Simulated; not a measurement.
# TiB, a composed functional: a self-consistent calculation at fixed positions

Program: an electronic-structure code (development build), plane waves with its own PAW datasets. The system is an isolated atom, molecule or cluster in a periodic box.

## Input

Lengths are in Å, energies in eV and positions fractional. Keys for the starting density, mixing and convergence are left out.

```yaml
crystal:
  lattice:
    - [11.232634, 0.0, 0.0]
    - [0.0, 9.920051, 0.0]
    - [0.0, 0.0, 11.553014]
  atoms:
    - { symbol: Ti, position: [0.63365, 0.188106, 0.846302] }
    - { symbol: B, position: [0.625494, 0.290131, 0.667405] }
kpoints:
  mp_grid: { grid: [1, 1, 1], shift: [0.0, 0.0, 0.0] }
magnetization:
  spin_polarized: false
scf:
  occupations: { method: gaussian, width: 0.2326 }
  lower_state_search: "off"
hamiltonian:
  pseudopotentials: { kind: paw }
  xc:
    exchange: { pbe: { weight: 1.0, kappa: 0.964, mu: 0.2772 } }
    correlation: { pbe: { weight: 1.0, beta: 0.0602 } }
basis:
  ecutwfc: 420
```

## Result

- Free energy: -2668.6791 eV per cell, -1334.3396 eV per atom (its zero depends on the PAW datasets)
- Energy extrapolated to zero smearing: -2668.4757 eV per cell
- Valence electrons: 15
- k-points at the start of the run: 1
- Spin: not polarised

Electrons near each atom are the smooth valence density's integral over a sphere (radii in Å: Ti 1.40, B 1.15). The spheres may overlap, only waves up to 11 Å⁻¹ are summed, and the values aren't ionic charges.

| Atom | Electrons |
|---|---|
| Ti 1 | 10.48 |
| B 2 | 2.09 |

Long-wave Fourier components of the smooth valence density, as its integral over the cell times exp(-iG·r), in electrons:

| h k l | d, Å | Re | Im |
|---|---|---|---|
| 0 0 1 | 11.553 | 4.84 | 11.8 |
| 1 0 0 | 11.233 | -9.63 | 10.5 |
| 0 1 0 | 9.920 | 3.44 | -13.1 |
| 1 0 1 | 8.054 | -11.4 | -4.08 |
| 1 0 -1 | 8.054 | 5.24 | 11.2 |
| 0 1 1 | 7.526 | 13.1 | -1.55 |
| 0 1 -1 | 7.526 | -7.75 | -6.87 |
| 1 1 0 | 7.436 | 7.02 | 11.0 |
| 1 -1 0 | 7.436 | -11.4 | -5.95 |
| 1 1 1 | 6.253 | -7.30 | 10.2 |
| 1 1 -1 | 6.253 | 10.1 | -1.04 |
| 1 -1 1 | 6.253 | -0.03 | -9.84 |
| 1 -1 -1 | 6.253 | -9.61 | 8.25 |
| 0 0 2 | 5.777 | -4.80 | 7.09 |

This state isn't known to be the ground state.
